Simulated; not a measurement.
# Pd2Pb4, PBE: a self-consistent calculation at fixed positions

Program: an electronic-structure code (development build), plane waves with its own PAW datasets. The cell is strained, with displaced atoms. It was generated, and needn't be a real material.

## Input

Lengths are in Å, energies in eV and positions fractional. Keys for the starting density, mixing and convergence are left out.

```yaml
crystal:
  lattice:
    - [-3.35919, 3.35236, 2.828747]
    - [3.436713, -3.404853, 2.981479]
    - [3.348475, 3.394138, -2.890412]
  atoms:
    - { symbol: Pd, position: [0.22404, 0.304767, 0.001524] }
    - { symbol: Pd, position: [0.685899, 0.707991, 0.926444] }
    - { symbol: Pb, position: [0.693027, 0.194238, 0.874917] }
    - { symbol: Pb, position: [0.228741, 0.425008, 0.545531] }
    - { symbol: Pb, position: [0.325237, 0.780103, 0.150147] }
    - { symbol: Pb, position: [0.817816, 0.643482, 0.45237] }
kpoints:
  mp_grid: { grid: [4, 4, 4], shift: [0.0, 0.0, 0.0] }
magnetization:
  spin_polarized: false
scf:
  occupations: { method: fermi_dirac }
  lower_state_search: "off"
hamiltonian:
  pseudopotentials: { kind: paw }
  xc: pbe
basis:
  ecutwfc: 420
```

## Result

- Free energy: -61568.6963 eV per cell, -10261.4494 eV per atom (its zero depends on the PAW datasets)
- Energy extrapolated to zero smearing: -61568.6590 eV per cell
- Valence electrons: 92
- k-points at the start of the run: 36
- Spin: not polarised

Electrons near each atom are the smooth valence density's integral over a sphere (radii in Å: Pd 1.40, Pb 1.40). The spheres may overlap, only waves up to 11 Å⁻¹ are summed, and the values aren't ionic charges.

| Atom | Electrons |
|---|---|
| Pd 1 | 17.66 |
| Pd 2 | 17.68 |
| Pb 3 | 12.17 |
| Pb 4 | 12.38 |
| Pb 5 | 12.29 |
| Pb 6 | 12.09 |

Long-wave Fourier components of the smooth valence density, as the integral over the cell of the density times exp(-iG·r), in electrons:

| h k l | d, Å | Re | Im |
|---|---|---|---|
| 1 -1 0 | 4.790 | 15.6 | 12.8 |
| 0 0 1 | 4.777 | 21.9 | 5.33 |
| 0 1 0 | 4.471 | -18.8 | 4.15 |
| 0 1 -1 | 4.441 | -2.11 | -3.76 |
| 1 0 0 | 4.362 | -5.95 | -1.32 |
| 1 0 -1 | 4.355 | 1.33 | 2.04 |
| 1 -1 -1 | 3.392 | 8.65 | 2.89 |
| 1 -1 1 | 3.373 | 2.24 | 14.4 |
| 1 1 -1 | 2.904 | 4.62 | -3.88 |
| 1 -2 0 | 2.725 | -22.6 | -6.68 |
| 1 -2 1 | 2.713 | 16.7 | -1.87 |
| 0 1 1 | 2.702 | 13.1 | -4.59 |
| 0 1 -2 | 2.682 | -13.4 | -3.90 |
| 1 0 1 | 2.672 | -18.8 | -2.00 |

This state isn't known to be the ground state.
